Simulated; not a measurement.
# Cu2ZnSnS4, r2SCAN0: a self-consistent calculation at fixed positions

Program: an electronic-structure code (development build), plane waves with its own PAW datasets. The cell matches entry 4328658 of the Crystallography Open Database, at 1.029 times its volume per atom.

## Input

Lengths are in Å, energies in eV and positions fractional. Keys for the starting density, mixing and convergence are left out.

```yaml
crystal:
  lattice:
    - [0.0, 5.486777, 0.0]
    - [5.486777, 0.0, 0.0]
    - [2.743389, 2.743389, -5.477286]
  atoms:
    - { symbol: Cu, position: [0.0, 0.0, 0.0] }
    - { symbol: Cu, position: [0.75, 0.25, 0.5] }
    - { symbol: Zn, position: [0.25, 0.75, 0.5] }
    - { symbol: Sn, position: [0.5, 0.5, 0.0] }
    - { symbol: S, position: [0.37161, 0.88441, 0.74358] }
    - { symbol: S, position: [0.11559, 0.11519, 0.25642] }
    - { symbol: S, position: [0.88481, 0.37201, 0.74358] }
    - { symbol: S, position: [0.62799, 0.62839, 0.25642] }
kpoints:
  mp_grid: { grid: [2, 2, 2], shift: [0, 0, 0] }
magnetization:
  spin_polarized: false
scf:
  occupations: { method: fermi_dirac }
hamiltonian:
  pseudopotentials: { kind: paw }
  xc: r2scan0
basis:
  ecutwfc: 500
```

## Result

The hybrid ran on the mesh above. Its free energy and density were then corrected to a 4×4×4 mesh, by adding the change that an r2SCAN run showed between the two meshes.

- Free energy: -26248.2847 eV per cell, -3281.0356 eV per atom (its zero depends on the PAW datasets)
- Valence electrons: 88
- k-points at the start of the run: 4
- Spin: not polarised

Electrons near each atom are the smooth valence density's integral over a sphere (radii in Å: Cu 1.40, Zn 1.40, Sn 1.40, S 1.32). The spheres may overlap, only waves up to 11 Å⁻¹ are summed, and the values aren't ionic charges.

| Atom | Electrons |
|---|---|
| Cu 1 | 18.66 |
| Cu 2 | 18.66 |
| Zn 3 | 11.41 |
| Sn 4 | 12.29 |
| S 5 | 5.44 |
| S 6 | 5.44 |
| S 7 | 5.44 |
| S 8 | 5.44 |

Long-wave Fourier components of the smooth valence density, as its integral over the cell times exp(-iG·r), in electrons:

| h k l | d, Å | Re | Im |
|---|---|---|---|
| 0 0 1 | 5.477 | 0.13 | 0.00 |
| 0 1 1 | 4.906 | 6.65 | 6.81 |
| 0 1 0 | 4.906 | 6.65 | -6.81 |
| 1 0 0 | 4.906 | 6.65 | 6.81 |
| 1 0 1 | 4.906 | 6.65 | -6.81 |
| 1 1 1 | 3.880 | 0.16 | 0.00 |
| 1 -1 0 | 3.880 | 0.16 | 0.00 |
| 1 1 0 | 3.166 | 47.0 | -11.5 |
| 1 -1 -1 | 3.166 | 47.0 | 11.5 |
| 1 1 2 | 3.166 | 47.0 | 11.5 |
| 1 -1 1 | 3.166 | 47.0 | -11.5 |
| 0 1 2 | 3.040 | 6.36 | -6.30 |
| 0 1 -1 | 3.040 | 6.36 | 6.30 |
| 1 0 2 | 3.040 | 6.36 | 6.30 |

This state isn't known to be the ground state.
